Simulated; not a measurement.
# K2Mg2F8, r2SCAN: a self-consistent calculation at fixed positions

Program: an electronic-structure code (development build), plane waves with its own PAW datasets. The cell is a known structure type with other elements put in, then strained and with its atoms displaced. It was generated, and needn't be a real material.

## Input

Lengths are in Å, energies in eV and positions fractional. Keys for the starting density, mixing and convergence are left out.

```yaml
crystal:
  lattice:
    - [3.973456, -0.145976, -0.144053]
    - [2.243372, -7.673757, -0.038986]
    - [0.203208, 0.02651, -5.55931]
  atoms:
    - { symbol: K, position: [0.859724, 0.297669, 0.456694] }
    - { symbol: K, position: [0.15449, 0.69422, 0.950106] }
    - { symbol: Mg, position: [0.439111, 0.159298, 0.00987] }
    - { symbol: Mg, position: [0.601419, 0.829254, 0.490045] }
    - { symbol: F, position: [0.295942, 0.410307, 0.184137] }
    - { symbol: F, position: [0.714692, 0.60358, 0.689524] }
    - { symbol: F, position: [0.349838, 0.317258, 0.736978] }
    - { symbol: F, position: [0.683841, 0.669134, 0.222355] }
    - { symbol: F, position: [0.473976, 0.044595, 0.325515] }
    - { symbol: F, position: [0.516312, 0.947219, 0.803921] }
    - { symbol: F, position: [0.907799, 0.162419, 0.026] }
    - { symbol: F, position: [0.101818, 0.846721, 0.485252] }
kpoints:
  mp_grid: { grid: [5, 3, 3], shift: [0.0, 0.5, 0.5] }
magnetization:
  spin_polarized: false
scf:
  occupations: { method: fermi_dirac }
  lower_state_search: "off"
hamiltonian:
  pseudopotentials: { kind: paw }
  xc: r2scan
basis:
  ecutwfc: 500
```

## Result

- Free energy: -13425.7859 eV per cell, -1118.8155 eV per atom (its zero depends on the PAW datasets)
- Energy extrapolated to zero smearing: -13425.5508 eV per cell
- Valence electrons: 94
- k-points at the start of the run: 23
- Spin: not polarised

Electrons near each atom are the smooth valence density's integral over a sphere (radii in Å: K 1.40, Mg 1.40, F 0.96). The spheres may overlap, only waves up to 11 Å⁻¹ are summed, and the values aren't ionic charges.

| Atom | Electrons |
|---|---|
| K 1 | 7.89 |
| K 2 | 7.90 |
| Mg 3 | 9.90 |
| Mg 4 | 10.14 |
| F 5 | 6.59 |
| F 6 | 6.62 |
| F 7 | 6.63 |
| F 8 | 6.63 |
| F 9 | 6.75 |
| F 10 | 6.72 |
| F 11 | 6.71 |
| F 12 | 6.69 |

Long-wave Fourier components of the smooth valence density, as its integral over the cell times exp(-iG·r), in electrons:

| h k l | d, Å | Re | Im |
|---|---|---|---|
| 0 1 0 | 7.586 | 7.35 | 0.56 |
| 0 0 1 | 5.548 | -0.17 | -1.93 |
| 0 1 -1 | 4.506 | 1.45 | -11.6 |
| 0 1 1 | 4.451 | -4.50 | -13.0 |
| 1 1 0 | 3.898 | -18.1 | 0.45 |
| 0 2 0 | 3.793 | -14.9 | -1.23 |
| 1 0 0 | 3.765 | -17.2 | 1.47 |
| 1 1 1 | 3.298 | 0.67 | 13.1 |
| 1 2 0 | 3.230 | 2.12 | -2.44 |
| 1 0 1 | 3.227 | 0.25 | -12.6 |
| 0 2 -1 | 3.150 | 3.92 | -22.8 |
| 0 2 1 | 3.112 | -3.53 | -24.1 |
| 1 1 -1 | 3.091 | 1.60 | 14.2 |
| 1 0 -1 | 3.015 | -1.64 | -9.17 |

This state isn't known to be the ground state.
